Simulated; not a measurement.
# Co6Sn6Li, r2SCAN: a self-consistent calculation at fixed positions

Program: an electronic-structure code (development build), plane waves with its own PAW datasets. The cell is a known structure type with other elements put in, then strained and with its atoms displaced. It was generated, and needn't be a real material.

## Input

Lengths are in Å, energies in eV and positions fractional. Keys for the starting density, mixing and convergence are left out.

```yaml
crystal:
  lattice:
    - [5.690443, -0.054767, -0.064855]
    - [-2.892651, 4.77689, 0.122392]
    - [-0.099299, 0.159054, 8.749945]
  atoms:
    - { symbol: Co, position: [0.54477, 0.990661, 0.266797] }
    - { symbol: Co, position: [0.583886, 0.552954, 0.27879] }
    - { symbol: Co, position: [0.041914, 0.587358, 0.217272] }
    - { symbol: Co, position: [0.023643, 0.536967, 0.751293] }
    - { symbol: Co, position: [0.504782, 0.516496, 0.764646] }
    - { symbol: Co, position: [0.420426, 0.970776, 0.777213] }
    - { symbol: Sn, position: [0.041198, 0.07489, 0.357666] }
    - { symbol: Sn, position: [0.919593, 0.955319, 0.663697] }
    - { symbol: Sn, position: [0.372237, 0.694792, 0.504991] }
    - { symbol: Sn, position: [0.678887, 0.316732, 0.495369] }
    - { symbol: Li, position: [0.977718, 0.96166, 0.990575] }
    - { symbol: Sn, position: [0.387105, 0.669194, 0.041493] }
    - { symbol: Sn, position: [0.587996, 0.249167, 0.051278] }
kpoints:
  mp_grid: { grid: [4, 4, 2], shift: [0.0, 0.5, 0.0] }
magnetization:
  spin_polarized: false
scf:
  occupations: { method: methfessel_paxton, width: 0.082 }
  lower_state_search: "off"
hamiltonian:
  pseudopotentials: { kind: paw }
  xc: r2scan
basis:
  ecutwfc: 500
```

## Result

- Free energy: -67219.8520 eV per cell, -5170.7578 eV per atom (its zero depends on the PAW datasets)
- Energy extrapolated to zero smearing: -67219.8517 eV per cell
- Valence electrons: 189
- k-points at the start of the run: 16
- Spin: not polarised

Electrons near each atom are the smooth valence density's integral over a sphere (radii in Å: Co 1.39, Sn 1.40, Li 1.40). The spheres may overlap, only waves up to 11 Å⁻¹ are summed, and the values aren't ionic charges.

| Atom | Electrons |
|---|---|
| Co 1 | 17.08 |
| Co 2 | 16.78 |
| Co 3 | 16.60 |
| Co 4 | 16.39 |
| Co 5 | 16.42 |
| Co 6 | 16.47 |
| Sn 7 | 12.24 |
| Sn 8 | 12.34 |
| Sn 9 | 12.36 |
| Sn 10 | 12.31 |
| Li 11 | 2.48 |
| Sn 12 | 12.49 |
| Sn 13 | 12.44 |

Long-wave Fourier components of the smooth valence density, as its integral over the cell times exp(-iG·r), in electrons:

| h k l | d, Å | Re | Im |
|---|---|---|---|
| 0 0 1 | 8.744 | -10.0 | -5.86 |
| 1 -1 0 | 4.921 | -24.4 | 0.55 |
| 1 0 0 | 4.839 | -33.8 | 2.32 |
| 0 1 0 | 4.746 | -17.6 | 18.9 |
| 0 0 2 | 4.372 | -50.9 | -0.17 |
| 1 -1 -1 | 4.360 | -12.3 | -7.20 |
| 0 1 1 | 4.237 | -8.68 | 1.38 |
| 1 0 -1 | 4.234 | -20.1 | -12.2 |
| 1 0 1 | 4.234 | 0.34 | -2.85 |
| 1 -1 1 | 4.220 | -8.76 | -1.35 |
| 0 1 -1 | 4.109 | -4.28 | 2.38 |
| 1 -1 -2 | 3.332 | 4.51 | -3.13 |
| 0 1 2 | 3.276 | 14.0 | -10.6 |
| 1 0 -2 | 3.244 | -5.24 | 8.25 |

This state isn't known to be the ground state.
